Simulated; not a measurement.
# CaMg2As2, PBEsol: a self-consistent calculation at fixed positions

Program: an electronic-structure code (development build), plane waves with its own PAW datasets. The cell is strained, with displaced atoms. It was generated, and needn't be a real material.

## Input

Lengths are in Å, energies in eV and positions fractional. Keys for the starting density, mixing and convergence are left out.

```yaml
crystal:
  lattice:
    - [2.163032, 3.767628, -0.002126]
    - [-2.307209, 3.850869, 0.025361]
    - [-0.045158, 0.022039, 6.995294]
  atoms:
    - { symbol: Ca, position: [0.931943, 0.027197, 0.985218] }
    - { symbol: Mg, position: [0.332295, 0.321884, 0.625924] }
    - { symbol: Mg, position: [0.624617, 0.693859, 0.34867] }
    - { symbol: As, position: [0.400832, 0.311743, 0.243957] }
    - { symbol: As, position: [0.639972, 0.659766, 0.73063] }
kpoints:
  mp_grid: { grid: [5, 5, 3], shift: [0.0, 0.5, 0.5] }
magnetization:
  spin_polarized: false
scf:
  occupations: { method: fermi_dirac }
  lower_state_search: "off"
hamiltonian:
  pseudopotentials: { kind: paw }
  xc: pbesol
basis:
  ecutwfc: 420
```

## Result

- Free energy: -15248.0609 eV per cell, -3049.6122 eV per atom (its zero depends on the PAW datasets)
- Energy extrapolated to zero smearing: -15248.0609 eV per cell
- Valence electrons: 60
- k-points at the start of the run: 38
- Spin: not polarised

Electrons near each atom are the smooth valence density's integral over a sphere (radii in Å: Ca 1.40, Mg 1.40, As 1.40). The spheres may overlap, only waves up to 11 Å⁻¹ are summed, and the values aren't ionic charges.

| Atom | Electrons |
|---|---|
| Ca 1 | 8.43 |
| Mg 2 | 9.01 |
| Mg 3 | 9.06 |
| As 4 | 14.24 |
| As 5 | 14.19 |

Long-wave Fourier components of the smooth valence density, as the integral over the cell of the density times exp(-iG·r), in electrons:

| h k l | d, Å | Re | Im |
|---|---|---|---|
| 0 0 1 | 6.995 | -4.27 | -0.23 |
| 0 1 0 | 3.918 | -10.3 | -1.85 |
| 1 1 0 | 3.807 | -7.49 | 1.31 |
| 1 0 0 | 3.792 | -20.2 | 3.69 |
| 0 0 2 | 3.497 | -18.2 | -2.77 |
| 0 1 1 | 3.439 | 1.55 | -3.30 |
| 0 1 -1 | 3.398 | 19.2 | -0.54 |
| 1 1 1 | 3.352 | 21.8 | 2.11 |
| 1 0 -1 | 3.344 | 17.6 | -1.40 |
| 1 1 -1 | 3.336 | 0.03 | 3.53 |
| 1 0 1 | 3.323 | 5.63 | 6.87 |
| 0 1 2 | 2.627 | 3.28 | 1.26 |
| 0 1 -2 | 2.591 | 24.1 | -4.86 |
| 1 1 2 | 2.583 | 19.8 | 5.51 |

This state isn't known to be the ground state.
